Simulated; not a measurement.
# Li2Mn4O7, r2SCAN: a self-consistent calculation at fixed positions

Program: an electronic-structure code (development build), plane waves with its own PAW datasets. The cell is a crystal's, with a point defect. It was generated, and needn't be a real material.

## Input

Lengths are in Å, energies in eV and positions fractional. Keys for the starting density, mixing and convergence are left out.

```yaml
crystal:
  lattice:
    - [-0.012727, 4.13922, 4.141646]
    - [4.13622, -0.01121, 4.140129]
    - [4.134795, 4.136279, -0.009785]
  atoms:
    - { symbol: Li, position: [0.134223, 0.103574, 0.120754] }
    - { symbol: Li, position: [0.917776, 0.883881, 0.851335] }
    - { symbol: Mn, position: [0.498359, 0.470286, 0.545234] }
    - { symbol: Mn, position: [0.976333, 0.542137, 0.516419] }
    - { symbol: Mn, position: [0.510185, 0.476363, 0.982303] }
    - { symbol: Mn, position: [0.474327, 0.038349, 0.464723] }
    - { symbol: O, position: [0.238571, 0.278668, 0.271529] }
    - { symbol: O, position: [0.302296, 0.73251, 0.749631] }
    - { symbol: O, position: [0.190356, 0.314838, 0.714611] }
    - { symbol: O, position: [0.756559, 0.313473, 0.718832] }
    - { symbol: O, position: [0.683635, 0.746833, 0.730197] }
    - { symbol: O, position: [0.233721, 0.711271, 0.291889] }
    - { symbol: O, position: [0.733963, 0.728061, 0.335462] }
kpoints:
  mp_grid: { grid: [4, 4, 4], shift: [0.5, 0.5, 0.5] }
magnetization:
  spin_polarized: false
scf:
  occupations: { method: fermi_dirac }
  lower_state_search: "off"
hamiltonian:
  pseudopotentials: { kind: paw }
  xc: r2scan
basis:
  ecutwfc: 500
```

## Result

- Free energy: -20003.7308 eV per cell, -1538.7485 eV per atom (its zero depends on the PAW datasets)
- Energy extrapolated to zero smearing: -20003.4594 eV per cell
- Valence electrons: 108
- k-points at the start of the run: 32
- Spin: not polarised

Electrons near each atom are the smooth valence density's integral over a sphere (radii in Å: Li 1.40, Mn 1.40, O 0.95). The spheres may overlap, only waves up to 11 Å⁻¹ are summed, and the values aren't ionic charges.

| Atom | Electrons |
|---|---|
| Li 1 | 3.19 |
| Li 2 | 3.10 |
| Mn 3 | 15.09 |
| Mn 4 | 17.04 |
| Mn 5 | 15.63 |
| Mn 6 | 15.29 |
| O 7 | 5.73 |
| O 8 | 5.75 |
| O 9 | 5.78 |
| O 10 | 5.85 |
| O 11 | 5.78 |
| O 12 | 5.71 |
| O 13 | 5.77 |

Long-wave Fourier components of the smooth valence density, as its integral over the cell times exp(-iG·r), in electrons:

| h k l | d, Å | Re | Im |
|---|---|---|---|
| 1 0 0 | 4.791 | -23.0 | -5.34 |
| 0 1 0 | 4.789 | -29.1 | 2.32 |
| 0 0 1 | 4.787 | -29.1 | 9.75 |
| 1 1 1 | 4.772 | 31.4 | 8.29 |
| 1 1 0 | 4.146 | -4.64 | 1.43 |
| 1 0 1 | 4.143 | -6.93 | -3.12 |
| 0 1 1 | 4.142 | 4.53 | -12.1 |
| 1 -1 0 | 2.934 | 8.21 | -6.14 |
| 1 0 -1 | 2.934 | 8.41 | 1.41 |
| 0 1 -1 | 2.934 | 2.05 | 7.05 |
| 2 1 1 | 2.928 | -9.01 | -5.47 |
| 1 2 1 | 2.926 | 0.56 | 2.70 |
| 1 1 2 | 2.924 | -2.15 | 0.42 |
| 1 1 -1 | 2.502 | 18.8 | -10.9 |

This state isn't known to be the ground state.
